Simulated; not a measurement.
# Ge12La8Si4, PBE: a self-consistent calculation at fixed positions

Program: an electronic-structure code (development build), plane waves with its own PAW datasets. The cell is a stack of two films. It was generated, and needn't be a real material.

## Input

Lengths are in Å, energies in eV and positions fractional. Keys for the starting density, mixing and convergence are left out.

```yaml
crystal:
  lattice:
    - [4.017807, 0.002103, 0.079155]
    - [0.002119, 4.123229, 0.028371]
    - [0.658231, 0.234141, 32.135671]
  atoms:
    - { symbol: Ge, position: [0.24992, 0.004699, 0.208586] }
    - { symbol: Ge, position: [0.283718, 0.498844, 0.458048] }
    - { symbol: Ge, position: [0.255945, 0.981184, 0.709319] }
    - { symbol: Ge, position: [0.796577, 0.521652, 0.213076] }
    - { symbol: Ge, position: [0.72832, 0.983204, 0.455804] }
    - { symbol: Ge, position: [0.795454, 0.484748, 0.706217] }
    - { symbol: La, position: [0.276814, 0.007583, 0.031055] }
    - { symbol: La, position: [0.268239, 0.517841, 0.284195] }
    - { symbol: La, position: [0.26138, 0.997874, 0.531134] }
    - { symbol: La, position: [0.75685, 0.995028, 0.142816] }
    - { symbol: La, position: [0.756757, 0.457947, 0.383351] }
    - { symbol: La, position: [0.778749, 0.011086, 0.636967] }
    - { symbol: Ge, position: [0.260529, 0.499036, 0.119151] }
    - { symbol: Ge, position: [0.271253, 0.987454, 0.363311] }
    - { symbol: Ge, position: [0.251621, 0.507919, 0.613335] }
    - { symbol: Ge, position: [0.765839, 0.488993, 0.06044] }
    - { symbol: Ge, position: [0.750594, 0.014388, 0.303791] }
    - { symbol: Ge, position: [0.769679, 0.489699, 0.551691] }
    - { symbol: Si, position: [0.550162, 0.821451, 0.787656] }
    - { symbol: Si, position: [0.051499, 0.370369, 0.78801] }
    - { symbol: La, position: [0.527656, 0.326954, 0.854613] }
    - { symbol: La, position: [0.040629, 0.370305, 0.949842] }
    - { symbol: Si, position: [0.516416, 0.823183, 0.932034] }
    - { symbol: Si, position: [0.023828, 0.862352, 0.875384] }
kpoints:
  mp_grid: { grid: [5, 5, 1], shift: [0.5, 0.0, 0.5] }
magnetization:
  spin_polarized: false
scf:
  occupations: { method: cold, width: 0.0401 }
  lower_state_search: "off"
hamiltonian:
  pseudopotentials: { kind: paw }
  xc: pbe
basis:
  ecutwfc: 420
```

## Result

- Free energy: -104091.3402 eV per cell, -4337.1392 eV per atom (its zero depends on the PAW datasets)
- Energy extrapolated to zero smearing: -104091.3409 eV per cell
- Valence electrons: 272
- k-points at the start of the run: 13
- Spin: not polarised

Electrons near each atom are the smooth valence density's integral over a sphere (radii in Å: Ge 1.40, La 1.40, Si 1.40). The spheres may overlap, only waves up to 11 Å⁻¹ are summed, and the values aren't ionic charges.

| Atom | Electrons |
|---|---|
| Ge 1 | 12.90 |
| Ge 2 | 12.84 |
| Ge 3 | 12.73 |
| Ge 4 | 12.88 |
| Ge 5 | 12.85 |
| Ge 6 | 12.75 |
| La 7 | 8.32 |
| La 8 | 8.38 |
| La 9 | 8.36 |
| La 10 | 8.39 |
| La 11 | 8.39 |
| La 12 | 8.39 |
| Ge 13 | 12.93 |
| Ge 14 | 13.04 |
| Ge 15 | 12.97 |
| Ge 16 | 12.97 |
| Ge 17 | 13.03 |
| Ge 18 | 12.95 |
| Si 19 | 3.03 |
| Si 20 | 3.04 |
| La 21 | 8.45 |
| La 22 | 8.43 |
| Si 23 | 3.39 |
| Si 24 | 3.32 |

Long-wave Fourier components of the smooth valence density, as its integral over the cell times exp(-iG·r), in electrons:

| h k l | d, Å | Re | Im |
|---|---|---|---|
| 0 0 1 | 32.114 | -27.2 | -26.5 |
| 0 0 2 | 16.057 | -4.51 | -22.9 |
| 0 0 3 | 10.705 | 3.99 | -5.26 |
| 0 0 4 | 8.028 | -3.99 | 10.5 |
| 0 0 5 | 6.423 | -14.1 | -7.82 |
| 0 0 6 | 5.352 | -3.35 | -17.3 |
| 0 0 7 | 4.588 | 5.30 | -11.5 |
| 0 1 0 | 4.123 | -15.3 | -6.22 |
| 0 1 1 | 4.097 | -4.48 | -16.5 |
| 0 1 -1 | 4.082 | -12.5 | 6.04 |
| 1 0 0 | 4.015 | 1.53 | -1.24 |
| 0 0 8 | 4.014 | -23.8 | 37.2 |
| 0 1 2 | 4.007 | -12.7 | 23.3 |
| 1 0 1 | 4.004 | 5.20 | -0.03 |

This state isn't known to be the ground state.
